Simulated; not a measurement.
# Mn2KCs4F12, a composed functional: a self-consistent calculation at fixed positions

Program: an electronic-structure code (development build), plane waves with its own PAW datasets. The cell is a crystal's, with a point defect. It was generated, and needn't be a real material.

## Input

Lengths are in Å, energies in eV and positions fractional. Keys for the starting density, mixing and convergence are left out.

```yaml
crystal:
  lattice:
    - [-4.557959, 9.036254, 4.135443]
    - [4.756812, -0.060539, 4.455373]
    - [4.759422, 4.650433, -0.063149]
  atoms:
    - { symbol: Mn, position: [5.6e-05, 0.009964, 0.995687], spin: 4.5 }
    - { symbol: Mn, position: [0.499121, 0.500481, 0.997406], spin: 4.5 }
    - { symbol: K, position: [0.252225, 0.748613, 0.504999] }
    - { symbol: Cs, position: [0.126951, 0.370673, 0.248812] }
    - { symbol: Cs, position: [0.627667, 0.874191, 0.24726] }
    - { symbol: Cs, position: [0.37361, 0.124506, 0.755523] }
    - { symbol: Cs, position: [0.877704, 0.626565, 0.74513] }
    - { symbol: F, position: [0.104124, 0.327195, 0.77534] }
    - { symbol: F, position: [0.612455, 0.822975, 0.786736] }
    - { symbol: F, position: [0.396938, 0.181054, 0.207331] }
    - { symbol: F, position: [0.894824, 0.679255, 0.211137] }
    - { symbol: F, position: [0.39449, 0.599694, 0.219959] }
    - { symbol: F, position: [0.895397, 0.104574, 0.203073] }
    - { symbol: F, position: [0.109646, 0.898338, 0.7794] }
    - { symbol: F, position: [0.606236, 0.39614, 0.788588] }
    - { symbol: F, position: [0.104851, 0.902573, 0.205477] }
    - { symbol: F, position: [0.609099, 0.396266, 0.203961] }
    - { symbol: F, position: [0.394499, 0.598778, 0.792719] }
    - { symbol: F, position: [0.894813, 0.108772, 0.787683] }
kpoints:
  mp_grid: { grid: [2, 4, 4], shift: [0.0, 0.5, 0.0] }
magnetization:
  spin_polarized: true
scf:
  occupations: { method: gaussian, width: 0.0711 }
hamiltonian:
  pseudopotentials: { kind: paw }
  xc: { exchange: pbe, correlation: lda }
basis:
  ecutwfc: 420
```

## Result

- Free energy: -42177.1650 eV per cell, -2219.8508 eV per atom (its zero depends on the PAW datasets)
- Energy extrapolated to zero smearing: -42177.1475 eV per cell
- Valence electrons: 159
- k-points at the start of the run: 16
- Spin: collinear
- Total spin moment of the cell: about 7.0 μB

Electrons near each atom are the smooth valence density's integral over a sphere (radii in Å: Mn 1.40, K 1.40, Cs 1.40, F 0.96). The spheres may overlap, only waves up to 11 Å⁻¹ are summed, and the values aren't ionic charges. The spin moments are the program's own, from other spheres that don't overlap.

| Atom | Electrons | Spin moment, μB |
|---|---|---|
| Mn 1 | 15.11 | 2.83 |
| Mn 2 | 15.07 | 2.84 |
| K 3 | 7.87 | 0.00 |
| Cs 4 | 6.71 | 0.00 |
| Cs 5 | 6.70 | 0.00 |
| Cs 6 | 6.70 | 0.00 |
| Cs 7 | 6.70 | 0.00 |
| F 8 | 6.73 | 0.03 |
| F 9 | 6.67 | 0.02 |
| F 10 | 6.73 | 0.03 |
| F 11 | 6.67 | 0.01 |
| F 12 | 6.70 | 0.04 |
| F 13 | 6.69 | 0.06 |
| F 14 | 6.70 | 0.03 |
| F 15 | 6.68 | 0.05 |
| F 16 | 6.71 | 0.03 |
| F 17 | 6.67 | 0.02 |
| F 18 | 6.72 | 0.04 |
| F 19 | 6.68 | 0.03 |

Long-wave Fourier components of the smooth valence density, as its integral over the cell times exp(-iG·r), in electrons:

| h k l | d, Å | Re | Im |
|---|---|---|---|
| 1 0 0 | 10.217 | 0.28 | -8.03 |
| 0 1 1 | 5.671 | 0.37 | -8.68 |
| 1 0 1 | 5.633 | -0.26 | 8.32 |
| 0 1 0 | 5.454 | -0.34 | 5.64 |
| 1 -1 0 | 5.361 | 37.8 | 0.97 |
| 0 0 1 | 5.360 | 37.4 | 1.16 |
| 1 1 1 | 5.255 | 36.7 | 0.14 |
| 2 0 0 | 5.108 | 36.2 | -0.03 |
| 1 -1 -1 | 4.707 | 37.9 | 0.43 |
| 2 0 1 | 4.594 | 38.3 | 0.42 |
| 1 1 0 | 4.402 | 37.9 | -0.58 |
| 2 -1 0 | 4.259 | -0.41 | 7.05 |
| 1 0 -1 | 4.179 | -0.87 | 6.29 |
| 2 1 1 | 4.066 | 1.47 | 5.54 |

This state isn't known to be the ground state.
